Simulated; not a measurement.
# Lu2O6B2, r2SCAN: a self-consistent calculation at fixed positions

Program: an electronic-structure code (development build), plane waves with its own PAW datasets. The cell matches entry 2300379 of the Crystallography Open Database, at 1.037 times its volume per atom.

## Input

Lengths are in Å, energies in eV and positions fractional. Keys for the starting density, mixing and convergence are left out.

```yaml
crystal:
  lattice:
    - [2.487766, 4.308933, 0.0]
    - [-2.487766, 4.308933, 0.0]
    - [-2.487766, 1.436307, 5.470221]
  atoms:
    - { symbol: Lu, position: [0.0, 0.0, 0.0] }
    - { symbol: Lu, position: [0.5, 0.0, 0.5] }
    - { symbol: O, position: [0.9713, 0.7787, 0.75] }
    - { symbol: O, position: [0.25, 0.2213, 0.75] }
    - { symbol: O, position: [0.5287, 0.5, 0.75] }
    - { symbol: O, position: [0.0287, 0.2213, 0.25] }
    - { symbol: O, position: [0.75, 0.7787, 0.25] }
    - { symbol: O, position: [0.4713, 0.5, 0.25] }
    - { symbol: B, position: [0.25, 0.5, 0.75] }
    - { symbol: B, position: [0.75, 0.5, 0.25] }
kpoints:
  mp_grid: { grid: [4, 5, 4], shift: [0.0, 0.0, 0.5] }
magnetization:
  spin_polarized: false
scf:
  occupations: { method: methfessel_paxton, width: 0.1524 }
  lower_state_search: "off"
hamiltonian:
  pseudopotentials: { kind: paw }
  xc: r2scan
basis:
  ecutwfc: 500
```

## Result

- Free energy: -33229.5687 eV per cell, -3322.9569 eV per atom (its zero depends on the PAW datasets)
- Energy extrapolated to zero smearing: -33229.5687 eV per cell
- Valence electrons: 92
- k-points at the start of the run: 40
- Spin: not polarised

Electrons near each atom are the smooth valence density's integral over a sphere (radii in Å: Lu 1.40, O 0.95, B 1.15). The spheres may overlap, only waves up to 11 Å⁻¹ are summed, and the values aren't ionic charges.

| Atom | Electrons |
|---|---|
| Lu 1 | 22.89 |
| Lu 2 | 22.89 |
| O 3 | 5.92 |
| O 4 | 5.92 |
| O 5 | 5.92 |
| O 6 | 5.92 |
| O 7 | 5.92 |
| O 8 | 5.92 |
| B 9 | 5.19 |
| B 10 | 5.19 |

Long-wave Fourier components of the smooth valence density, as its integral over the cell times exp(-iG·r), in electrons:

| h k l | d, Å | Re | Im |
|---|---|---|---|
| 0 1 0 | 3.815 | 28.9 | 0.00 |
| 1 0 -1 | 3.815 | 28.9 | 0.00 |
| 1 1 1 | 3.815 | 28.9 | 0.00 |
| 0 1 2 | 2.971 | 42.2 | 0.00 |
| 1 0 1 | 2.971 | 42.2 | 0.00 |
| 1 1 -1 | 2.971 | 42.2 | 0.00 |
| 0 0 2 | 2.735 | 4.76 | 0.00 |
| 1 2 1 | 2.488 | 21.8 | 0.00 |
| 1 -1 -1 | 2.488 | 21.8 | 0.00 |
| 2 1 0 | 2.488 | 21.8 | 0.00 |
| 1 2 0 | 2.265 | -16.7 | 0.00 |
| 1 2 2 | 2.265 | 16.7 | 0.00 |
| 2 1 1 | 2.265 | -16.7 | 0.00 |
| 2 1 -1 | 2.265 | 16.7 | 0.00 |

This state isn't known to be the ground state.
